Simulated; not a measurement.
# GdPt3, PBE: a self-consistent calculation at fixed positions

Program: an electronic-structure code (development build), plane waves with its own PAW datasets. The cell is a known structure type with other elements put in, at an estimated volume. It was generated, and needn't be a real material.

## Input

Lengths are in Å, energies in eV and positions fractional. Keys for the starting density, mixing and convergence are left out.

```yaml
crystal:
  lattice:
    - [4.050948, 0.0, 0.0]
    - [0.0, 4.050948, 0.0]
    - [0.0, 0.0, 4.050948]
  atoms:
    - { symbol: Gd, position: [0.0, 0.0, 0.0] }
    - { symbol: Pt, position: [0.0, 0.5, 0.5] }
    - { symbol: Pt, position: [0.5, 0.0, 0.5] }
    - { symbol: Pt, position: [0.5, 0.5, 0.0] }
kpoints:
  mp_grid: { grid: [5, 5, 5], shift: [0.5, 0.5, 0.5] }
magnetization:
  spin_polarized: false
scf:
  occupations: { method: fermi_dirac }
  lower_state_search: "off"
hamiltonian:
  pseudopotentials: { kind: paw }
  xc: pbe
basis:
  ecutwfc: 420
```

## Result

- Free energy: -46897.4411 eV per cell, -11724.3603 eV per atom (its zero depends on the PAW datasets)
- Energy extrapolated to zero smearing: -46896.9864 eV per cell
- Valence electrons: 72
- k-points at the start of the run: 10
- Spin: not polarised

Electrons near each atom are the smooth valence density's integral over a sphere (radii in Å: Gd 1.40, Pt 1.40). The spheres may overlap, only waves up to 11 Å⁻¹ are summed, and the values aren't ionic charges.

| Atom | Electrons |
|---|---|
| Gd 1 | 16.20 |
| Pt 2 | 17.07 |
| Pt 3 | 17.07 |
| Pt 4 | 17.07 |

Long-wave Fourier components of the smooth valence density, as its integral over the cell times exp(-iG·r), in electrons:

| h k l | d, Å | Re | Im |
|---|---|---|---|
| 0 0 1 | 4.051 | -0.45 | 0.00 |
| 0 1 0 | 4.051 | -0.45 | 0.00 |
| 1 0 0 | 4.051 | -0.45 | 0.00 |
| 0 1 1 | 2.865 | -0.31 | 0.00 |
| 0 1 -1 | 2.865 | -0.31 | 0.00 |
| 1 0 1 | 2.865 | -0.31 | 0.00 |
| 1 0 -1 | 2.865 | -0.31 | 0.00 |
| 1 1 0 | 2.865 | -0.31 | 0.00 |
| 1 -1 0 | 2.865 | -0.31 | 0.00 |
| 1 1 1 | 2.339 | 32.5 | 0.00 |
| 1 1 -1 | 2.339 | 32.5 | 0.00 |
| 1 -1 1 | 2.339 | 32.5 | 0.00 |
| 1 -1 -1 | 2.339 | 32.5 | 0.00 |
| 0 0 2 | 2.026 | 26.2 | 0.00 |

This state isn't known to be the ground state.
